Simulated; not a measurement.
# Na2S4PdSb, PBE: a self-consistent calculation at fixed positions

Program: an electronic-structure code (development build), plane waves with its own PAW datasets. The cell is a crystal's, with a point defect. It was generated, and needn't be a real material.

## Input

Lengths are in Å, energies in eV and positions fractional. Keys for the starting density, mixing and convergence are left out.

```yaml
crystal:
  lattice:
    - [5.642084, -0.085234, -0.077986]
    - [-0.092083, 5.627046, -0.15291]
    - [-2.669167, -2.741589, 5.511018]
  atoms:
    - { symbol: Na, position: [0.36024, 0.646248, 0.758354] }
    - { symbol: Na, position: [0.632823, 0.371017, 0.249183] }
    - { symbol: S, position: [0.304767, 0.127435, 0.7271] }
    - { symbol: S, position: [0.673684, 0.862118, 0.256162] }
    - { symbol: Pd, position: [0.1051, 0.902103, 0.242238] }
    - { symbol: Sb, position: [0.900588, 0.105894, 0.753005] }
    - { symbol: S, position: [0.117603, 0.291996, 0.232829] }
    - { symbol: S, position: [0.870457, 0.687533, 0.768804] }
kpoints:
  mp_grid: { grid: [4, 4, 4], shift: [0.0, 0.0, 0.5] }
magnetization:
  spin_polarized: false
scf:
  occupations: { method: fermi_dirac }
  lower_state_search: "off"
hamiltonian:
  pseudopotentials: { kind: paw }
  xc: pbe
basis:
  ecutwfc: 420
```

## Result

- Free energy: -20042.1383 eV per cell, -2505.2673 eV per atom (its zero depends on the PAW datasets)
- Energy extrapolated to zero smearing: -20042.0757 eV per cell
- Valence electrons: 75
- k-points at the start of the run: 32
- Spin: not polarised

Electrons near each atom are the smooth valence density's integral over a sphere (radii in Å: Na 1.40, S 1.32, Pd 1.40, Sb 1.40). The spheres may overlap, only waves up to 11 Å⁻¹ are summed, and the values aren't ionic charges.

| Atom | Electrons |
|---|---|
| Na 1 | 8.34 |
| Na 2 | 8.32 |
| S 3 | 5.35 |
| S 4 | 5.24 |
| Pd 5 | 17.19 |
| Sb 6 | 13.13 |
| S 7 | 5.39 |
| S 8 | 5.34 |

Long-wave Fourier components of the smooth valence density, as its integral over the cell times exp(-iG·r), in electrons:

| h k l | d, Å | Re | Im |
|---|---|---|---|
| 0 0 1 | 5.395 | 1.65 | -3.28 |
| 0 1 -1 | 5.034 | -2.75 | 3.65 |
| 1 0 0 | 5.009 | 14.1 | -2.50 |
| 1 0 -1 | 4.989 | 3.94 | 1.58 |
| 0 1 0 | 4.944 | 14.7 | 1.92 |
| 1 -1 0 | 4.046 | 11.3 | -3.08 |
| 1 1 -1 | 3.923 | 2.22 | 3.19 |
| 1 -1 1 | 3.268 | -23.3 | -1.87 |
| 1 -1 -1 | 3.208 | 23.6 | 2.17 |
| 1 1 -2 | 3.191 | -23.4 | 2.19 |
| 1 1 0 | 3.155 | 24.4 | -2.44 |
| 0 1 -2 | 3.061 | -8.17 | -0.15 |
| 1 0 1 | 3.040 | -0.12 | -1.75 |
| 1 0 -2 | 3.026 | -7.17 | 2.85 |

This state isn't known to be the ground state.
